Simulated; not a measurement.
# LaN, PBEsol: a self-consistent calculation at fixed positions

Program: an electronic-structure code (development build), plane waves with its own PAW datasets. The cell is a known structure type with other elements put in, at an estimated volume. It was generated, and needn't be a real material.

## Input

Lengths are in Å, energies in eV and positions fractional. Keys for the starting density, mixing and convergence are left out.

```yaml
crystal:
  lattice:
    - [0.0, 2.586489, 2.586489]
    - [2.586489, 0.0, 2.586489]
    - [2.586489, 2.586489, 0.0]
  atoms:
    - { symbol: La, position: [0.0, 0.0, 0.0] }
    - { symbol: "N", position: [0.5, 0.5, 0.5] }
kpoints:
  mp_grid: { grid: [6, 6, 6], shift: [0.0, 0.0, 0.0] }
magnetization:
  spin_polarized: false
scf:
  occupations: { method: fermi_dirac }
  lower_state_search: "off"
hamiltonian:
  pseudopotentials: { kind: paw }
  xc: pbesol
basis:
  ecutwfc: 420
```

## Result

- Free energy: -6542.4540 eV per cell, -3271.2270 eV per atom (its zero depends on the PAW datasets)
- Energy extrapolated to zero smearing: -6542.4469 eV per cell
- Valence electrons: 16
- k-points at the start of the run: 16
- Spin: not polarised

Electrons near each atom are the smooth valence density's integral over a sphere (radii in Å: La 1.40, N 1.02). The spheres may overlap, only waves up to 11 Å⁻¹ are summed, and the values aren't ionic charges.

| Atom | Electrons |
|---|---|
| La 1 | 8.34 |
| N 2 | 4.76 |

Long-wave Fourier components of the smooth valence density, as its integral over the cell times exp(-iG·r), in electrons:

| h k l | d, Å | Re | Im |
|---|---|---|---|
| 0 0 1 | 2.987 | 0.53 | 0.00 |
| 0 1 0 | 2.987 | 0.53 | 0.00 |
| 1 0 0 | 2.987 | 0.53 | 0.00 |
| 1 1 1 | 2.987 | 0.53 | 0.00 |
| 0 1 1 | 2.587 | 6.10 | 0.00 |
| 1 0 1 | 2.587 | 6.10 | 0.00 |
| 1 1 0 | 2.587 | 6.10 | 0.00 |
| 0 1 -1 | 1.829 | 2.57 | 0.00 |
| 1 0 -1 | 1.829 | 2.57 | 0.00 |
| 1 1 2 | 1.829 | 2.57 | 0.00 |
| 1 2 1 | 1.829 | 2.57 | 0.00 |
| 1 -1 0 | 1.829 | 2.57 | 0.00 |
| 2 1 1 | 1.829 | 2.57 | 0.00 |
| 0 1 2 | 1.560 | -0.81 | 0.00 |

This state isn't known to be the ground state.
